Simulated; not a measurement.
# Zn2Te8Ca2I, r2SCAN: a self-consistent calculation at fixed positions

Program: an electronic-structure code (development build), plane waves with its own PAW datasets. The cell is a crystal's, with a point defect. It was generated, and needn't be a real material.

## Input

Lengths are in Å, energies in eV and positions fractional. Keys for the starting density, mixing and convergence are left out.

```yaml
crystal:
  lattice:
    - [0.01818, 6.980131, -0.016596]
    - [7.000033, 0.01818, -0.011679]
    - [3.521187, 3.516321, -7.268244]
  atoms:
    - { symbol: Zn, position: [0.061257, 0.026548, 0.953309] }
    - { symbol: Zn, position: [0.734163, 0.209416, 0.493863] }
    - { symbol: Te, position: [0.309563, 0.344512, 0.828903] }
    - { symbol: Te, position: [0.160056, 0.171876, 0.316791] }
    - { symbol: Te, position: [0.925409, 0.814828, 0.791917] }
    - { symbol: Te, position: [0.603117, 0.485961, 0.310319] }
    - { symbol: Te, position: [0.494508, 0.890907, 0.657224] }
    - { symbol: Te, position: [0.634579, 0.04876, 0.207606] }
    - { symbol: Te, position: [0.806287, 0.478343, 0.69051] }
    - { symbol: Te, position: [0.184761, 0.744226, 0.178667] }
    - { symbol: Ca, position: [0.457194, 0.485412, 0.010032] }
    - { symbol: Ca, position: [0.300915, 0.727199, 0.449926] }
    - { symbol: I, position: [0.946173, 0.412982, 0.005323] }
kpoints:
  mp_grid: { grid: [3, 3, 3], shift: [0.0, 0.5, 0.0] }
magnetization:
  spin_polarized: false
scf:
  occupations: { method: cold, width: 0.1781 }
  lower_state_search: "off"
hamiltonian:
  pseudopotentials: { kind: paw }
  xc: r2scan
basis:
  ecutwfc: 500
```

## Result

- Free energy: -73779.5763 eV per cell, -5675.3520 eV per atom (its zero depends on the PAW datasets)
- Energy extrapolated to zero smearing: -73779.5773 eV per cell
- Valence electrons: 189
- k-points at the start of the run: 14
- Spin: not polarised

Electrons near each atom are the smooth valence density's integral over a sphere (radii in Å: Zn 1.40, Te 1.40, Ca 1.40, I 1.40). The spheres may overlap, only waves up to 11 Å⁻¹ are summed, and the values aren't ionic charges.

| Atom | Electrons |
|---|---|
| Zn 1 | 11.34 |
| Zn 2 | 11.48 |
| Te 3 | 14.39 |
| Te 4 | 14.15 |
| Te 5 | 14.09 |
| Te 6 | 14.24 |
| Te 7 | 14.19 |
| Te 8 | 14.16 |
| Te 9 | 14.11 |
| Te 10 | 14.18 |
| Ca 11 | 8.77 |
| Ca 12 | 8.66 |
| I 13 | 15.25 |

Long-wave Fourier components of the smooth valence density, as its integral over the cell times exp(-iG·r), in electrons:

| h k l | d, Å | Re | Im |
|---|---|---|---|
| 0 0 1 | 7.254 | 11.4 | -2.54 |
| 0 1 1 | 6.313 | -18.9 | -9.93 |
| 1 0 1 | 6.302 | 14.9 | -3.05 |
| 0 1 0 | 6.296 | -8.54 | -7.97 |
| 1 0 0 | 6.278 | 2.99 | 1.53 |
| 1 1 1 | 4.955 | -6.92 | -12.9 |
| 1 -1 0 | 4.930 | -7.16 | -7.77 |
| 1 1 2 | 4.103 | 19.2 | -4.17 |
| 1 1 0 | 4.081 | 14.0 | -8.65 |
| 1 -1 1 | 4.079 | 24.6 | 10.3 |
| 1 -1 -1 | 4.075 | 12.9 | -12.7 |
| 0 1 2 | 3.985 | 13.3 | -20.7 |
| 1 0 2 | 3.984 | 27.8 | 9.39 |
| 0 1 -1 | 3.973 | 0.06 | 2.91 |

This state isn't known to be the ground state.
